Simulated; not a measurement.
# Nb2Br8, a composed functional: a self-consistent calculation at fixed positions

Program: an electronic-structure code (development build), plane waves with its own PAW datasets. The cell is strained, with displaced atoms. It was generated, and needn't be a real material.

## Input

Lengths are in Å, energies in eV and positions fractional. Keys for the starting density, mixing and convergence are left out.

```yaml
crystal:
  lattice:
    - [0.102525, 7.103893, -0.015297]
    - [4.127507, -3.503021, 4.574819]
    - [4.550826, 3.625957, -4.534912]
  atoms:
    - { symbol: Nb, position: [0.217289, 0.005902, 0.006309] }
    - { symbol: Nb, position: [0.776348, 0.992494, 0.975844] }
    - { symbol: Br, position: [0.244197, 0.273767, 0.806718] }
    - { symbol: Br, position: [0.803025, 0.728981, 0.170904] }
    - { symbol: Br, position: [0.274542, 0.745154, 0.702049] }
    - { symbol: Br, position: [0.226719, 0.267554, 0.303691] }
    - { symbol: Br, position: [0.684843, 0.232982, 0.330729] }
    - { symbol: Br, position: [0.737542, 0.755208, 0.723256] }
    - { symbol: Br, position: [0.70294, 0.2149, 0.837034] }
    - { symbol: Br, position: [0.335552, 0.774578, 0.194284] }
kpoints:
  mp_grid: { grid: [2, 2, 2], shift: [0, 0, 0] }
magnetization:
  spin_polarized: false
scf:
  occupations: { method: gaussian, width: 0.26 }
hamiltonian:
  pseudopotentials: { kind: paw }
  xc: { preset: r2scan0, exx: 0.196 }
basis:
  ecutwfc: 500
```

## Result

The hybrid ran on the mesh above. Its free energy and density were then corrected to a 3×3×3 mesh, by adding the change that an r2SCAN run showed between the two meshes.

- Free energy: -31473.9121 eV per cell, -3147.3912 eV per atom (its zero depends on the PAW datasets)
- Valence electrons: 82
- k-points at the start of the run: 8
- Spin: not polarised

Electrons near each atom are the smooth valence density's integral over a sphere (radii in Å: Nb 1.40, Br 1.40). The spheres may overlap, only waves up to 11 Å⁻¹ are summed, and the values aren't ionic charges.

| Atom | Electrons |
|---|---|
| Nb 1 | 11.14 |
| Nb 2 | 11.44 |
| Br 3 | 6.12 |
| Br 4 | 6.17 |
| Br 5 | 6.15 |
| Br 6 | 6.13 |
| Br 7 | 6.11 |
| Br 8 | 6.36 |
| Br 9 | 6.22 |
| Br 10 | 6.16 |

Long-wave Fourier components of the smooth valence density, as its integral over the cell times exp(-iG·r), in electrons:

| h k l | d, Å | Re | Im |
|---|---|---|---|
| 0 0 1 | 6.374 | 23.8 | 1.55 |
| 0 1 0 | 6.183 | 22.0 | 0.14 |
| 1 -1 1 | 5.610 | 1.41 | 0.53 |
| 1 0 0 | 5.585 | -1.20 | -0.04 |
| 1 0 1 | 5.572 | 2.06 | 1.68 |
| 1 -1 0 | 5.419 | 4.19 | 1.62 |
| 0 1 -1 | 4.548 | 19.6 | 0.42 |
| 0 1 1 | 4.336 | 16.8 | 2.83 |
| 1 -1 2 | 3.564 | -0.75 | -2.89 |
| 2 -1 1 | 3.551 | -15.1 | -7.81 |
| 1 0 -1 | 3.511 | 4.56 | 1.05 |
| 1 0 2 | 3.501 | 0.70 | 1.17 |
| 1 1 0 | 3.484 | 0.53 | 1.76 |
| 1 -2 1 | 3.457 | 1.82 | 0.74 |

This state isn't known to be the ground state.
